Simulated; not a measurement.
# Fe2Cl2O2, a composed functional: a self-consistent calculation at fixed positions

Program: an electronic-structure code (development build), plane waves with its own PAW datasets. The cell is strained, with displaced atoms. It was generated, and needn't be a real material.

## Input

Lengths are in Å, energies in eV and positions fractional. Keys for the starting density, mixing and convergence are left out.

```yaml
crystal:
  lattice:
    - [3.659876, 0.126959, 0.016101]
    - [0.258995, 7.266209, -0.124984]
    - [0.014169, -0.053915, 3.395044]
  atoms:
    - { symbol: Fe, position: [0.949093, 0.103515, 0.487821], spin: 4.0 }
    - { symbol: Fe, position: [0.422592, 0.913274, 0.007583], spin: -4.0 }
    - { symbol: Cl, position: [0.008648, 0.316877, 0.023781], spin: 0.0 }
    - { symbol: Cl, position: [0.509598, 0.724275, 0.489798], spin: 0.0 }
    - { symbol: O, position: [0.978015, 0.925103, 0.008431], spin: 0.0 }
    - { symbol: O, position: [0.501792, 0.070159, 0.452567], spin: 0.0 }
kpoints:
  mp_grid: { grid: [3, 2, 3], shift: [0, 0, 0] }
magnetization:
  spin_polarized: true
scf:
  occupations: { method: fermi_dirac }
hamiltonian:
  pseudopotentials: { kind: paw }
  xc:
    exchange: pbe
    correlation: pbe
    exx: { coeff: 0.134, omega: 0.257 }
basis:
  ecutwfc: 420
```

## Result

The hybrid ran on the mesh above. Its free energy and density were then corrected to a 5×3×5 mesh, by adding the change that a PBE run showed between the two meshes.

- Free energy: -12252.8131 eV per cell, -2042.1355 eV per atom (its zero depends on the PAW datasets)
- Valence electrons: 58
- k-points at the start of the run: 10
- Spin: collinear
- Total spin moment of the cell: about 2.0 μB

Electrons near each atom are the smooth valence density's integral over a sphere (radii in Å: Fe 1.40, Cl 1.28, O 0.95). The spheres may overlap, only waves up to 11 Å⁻¹ are summed, and the values aren't ionic charges. The spin moments are the program's own, from other spheres that don't overlap.

| Atom | Electrons | Spin moment, μB |
|---|---|---|
| Fe 1 | 16.42 | 3.39 |
| Fe 2 | 17.17 | -2.13 |
| Cl 3 | 6.31 | 0.20 |
| Cl 4 | 6.36 | -0.01 |
| O 5 | 5.87 | 0.00 |
| O 6 | 5.88 | 0.26 |

Long-wave Fourier components of the smooth valence density, as its integral over the cell times exp(-iG·r), in electrons:

| h k l | d, Å | Re | Im |
|---|---|---|---|
| 0 1 0 | 7.250 | 31.1 | -0.68 |
| 1 0 0 | 3.653 | 0.62 | -1.22 |
| 0 2 0 | 3.625 | 7.87 | 1.16 |
| 0 0 1 | 3.393 | 0.27 | -4.04 |
| 1 1 0 | 3.359 | 3.26 | -16.9 |
| 1 -1 0 | 3.174 | -5.53 | 13.9 |
| 0 1 -1 | 3.114 | 0.95 | 12.1 |
| 0 1 1 | 3.035 | -1.01 | 7.44 |
| 1 2 0 | 2.669 | 6.20 | -9.52 |
| 0 2 -1 | 2.520 | 3.41 | 28.3 |
| 1 0 1 | 2.499 | -5.64 | -7.29 |
| 1 -2 0 | 2.487 | -8.08 | 7.36 |
| 1 0 -1 | 2.474 | -5.78 | -8.07 |
| 0 2 1 | 2.437 | 1.70 | 25.8 |

This state isn't known to be the ground state.
